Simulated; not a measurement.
# Cu2Sc2O4, r2SCAN +U: a self-consistent calculation at fixed positions

Program: an electronic-structure code (development build), plane waves with its own PAW datasets. The cell matches entry 4000164 of the Crystallography Open Database, at 0.991 times its volume per atom.

## Input

Lengths are in Å, energies in eV and positions fractional. Keys for the starting density, mixing and convergence are left out.

```yaml
crystal:
  lattice:
    - [3.21808319, 0.0, 0.0]
    - [-1.60904159, 2.78694479, 0.0]
    - [0.0, 0.0, 11.37970052]
  atoms:
    - { symbol: Cu, position: [0.3333, 0.6667, 0.25] }
    - { symbol: Cu, position: [0.6666, 0.3333, 0.75] }
    - { symbol: Sc, position: [0.0, 0.0, 0.0] }
    - { symbol: Sc, position: [0.0, 0.0, 0.5] }
    - { symbol: O, position: [0.3333, 0.6667, 0.08969] }
    - { symbol: O, position: [0.6666, 0.3333, 0.58969] }
    - { symbol: O, position: [0.3333, 0.6667, 0.41031] }
    - { symbol: O, position: [0.6667, 0.3334, 0.91031] }
kpoints:
  mp_grid: { grid: [6, 6, 2], shift: [0.0, 0.0, 0.5] }
magnetization:
  spin_polarized: false
scf:
  occupations: { method: fermi_dirac, width: 0.0266 }
hamiltonian:
  pseudopotentials: { kind: paw }
  xc: r2scan
  hubbard:
    projectors: all-electron-ortho-atomic
    sites: [{ species: Cu, l: d, u_eff: 1.01 }]
basis:
  ecutwfc: 500
```

## Result

- Free energy: -19828.0644 eV per cell, -2478.5080 eV per atom (its zero depends on the PAW datasets)
- Energy extrapolated to zero smearing: -19828.0644 eV per cell
- Valence electrons: 84
- k-points at the start of the run: 36
- Spin: not polarised

Electrons near each atom are the smooth valence density's integral over a sphere (radii in Å: Cu 1.40, Sc 1.40, O 0.95). The spheres may overlap, only waves up to 11 Å⁻¹ are summed, and the values aren't ionic charges.

| Atom | Electrons |
|---|---|
| Cu 1 | 19.05 |
| Cu 2 | 19.05 |
| Sc 3 | 9.91 |
| Sc 4 | 9.91 |
| O 5 | 5.82 |
| O 6 | 5.82 |
| O 7 | 5.82 |
| O 8 | 5.82 |

Eigenvalues of the Hubbard occupation matrices (for one spin):

- Cu 1 3d: 0.85 0.99 0.99 1.00 1.00
- Cu 2 3d: 0.85 0.99 0.99 1.00 1.00

Long-wave Fourier components of the smooth valence density, as its integral over the cell times exp(-iG·r), in electrons:

| h k l | d, Å | Re | Im |
|---|---|---|---|
| 0 0 2 | 5.690 | -7.20 | 0.00 |
| 0 0 4 | 2.845 | 29.6 | 0.00 |
| 0 1 0 | 2.787 | -10.9 | 0.00 |
| 1 0 0 | 2.787 | -11.0 | -0.01 |
| 1 -1 0 | 2.787 | -11.0 | -0.01 |
| 0 1 1 | 2.707 | 31.8 | 0.00 |
| 0 1 -1 | 2.707 | -31.8 | 0.00 |
| 1 0 1 | 2.707 | -31.8 | -0.01 |
| 1 0 -1 | 2.707 | 31.8 | 0.01 |
| 1 -1 1 | 2.707 | 31.8 | 0.01 |
| 1 -1 -1 | 2.707 | -31.8 | -0.01 |
| 0 1 2 | 2.503 | 20.5 | 0.00 |
| 0 1 -2 | 2.503 | 20.5 | 0.00 |
| 1 0 2 | 2.503 | 20.5 | 0.01 |

This state isn't known to be the ground state.
